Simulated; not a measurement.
# Nd2Ge6Cr2, PBE: a self-consistent calculation at fixed positions

Program: an electronic-structure code (development build), plane waves with its own PAW datasets. The cell matches entry 4001998 of the Crystallography Open Database, at 1.031 times its volume per atom.

## Input

Lengths are in Å, energies in eV and positions fractional. Keys for the starting density, mixing and convergence are left out.

```yaml
crystal:
  lattice:
    - [6.189673, 0.0, 0.0]
    - [-3.094837, 5.360416, 0.0]
    - [0.0, 0.0, 5.750181]
  atoms:
    - { symbol: Nd, position: [0.3333, 0.6667, 0.75] }
    - { symbol: Nd, position: [0.6666, 0.3333, 0.25] }
    - { symbol: Ge, position: [0.19322, 0.3864, 0.25] }
    - { symbol: Ge, position: [0.80682, 0.19322, 0.75] }
    - { symbol: Ge, position: [0.6136, 0.80682, 0.25] }
    - { symbol: Ge, position: [0.80678, 0.6136, 0.75] }
    - { symbol: Ge, position: [0.19318, 0.80678, 0.25] }
    - { symbol: Ge, position: [0.3864, 0.19318, 0.75] }
    - { symbol: Cr, position: [0.0, 0.0, 0.0] }
    - { symbol: Cr, position: [0.0, 0.0, 0.5] }
kpoints:
  mp_grid: { grid: [4, 4, 3], shift: [0.0, 0.0, 0.0] }
magnetization:
  spin_polarized: false
scf:
  occupations: { method: fermi_dirac }
  lower_state_search: "off"
hamiltonian:
  pseudopotentials: { kind: paw }
  xc: pbe
basis:
  ecutwfc: 420
```

## Result

- Free energy: -47188.4678 eV per cell, -4718.8468 eV per atom (its zero depends on the PAW datasets)
- Energy extrapolated to zero smearing: -47187.8348 eV per cell
- Valence electrons: 140
- k-points at the start of the run: 20
- Spin: not polarised

Electrons near each atom are the smooth valence density's integral over a sphere (radii in Å: Nd 1.40, Ge 1.40, Cr 1.40). The spheres may overlap, only waves up to 11 Å⁻¹ are summed, and the values aren't ionic charges.

| Atom | Electrons |
|---|---|
| Nd 1 | 11.58 |
| Nd 2 | 11.58 |
| Ge 3 | 13.07 |
| Ge 4 | 13.07 |
| Ge 5 | 13.07 |
| Ge 6 | 13.07 |
| Ge 7 | 13.07 |
| Ge 8 | 13.07 |
| Cr 9 | 13.54 |
| Cr 10 | 13.54 |

Long-wave Fourier components of the smooth valence density, as its integral over the cell times exp(-iG·r), in electrons:

| h k l | d, Å | Re | Im |
|---|---|---|---|
| 0 1 0 | 5.360 | 12.3 | 0.00 |
| 1 -1 0 | 5.360 | 12.3 | 0.00 |
| 1 0 0 | 5.360 | 12.3 | 0.00 |
| 0 1 1 | 3.921 | 11.9 | 0.00 |
| 0 1 -1 | 3.921 | -11.9 | 0.00 |
| 1 -1 1 | 3.921 | 11.9 | 0.00 |
| 1 -1 -1 | 3.921 | -11.9 | 0.00 |
| 1 0 1 | 3.921 | -11.9 | 0.00 |
| 1 0 -1 | 3.921 | 11.9 | 0.00 |
| 1 -2 0 | 3.095 | 17.8 | 0.00 |
| 1 1 0 | 3.095 | 17.8 | 0.00 |
| 2 -1 0 | 3.095 | 17.8 | 0.01 |
| 0 0 2 | 2.875 | -50.5 | 0.00 |
| 0 2 0 | 2.680 | -13.0 | 0.00 |

This state isn't known to be the ground state.
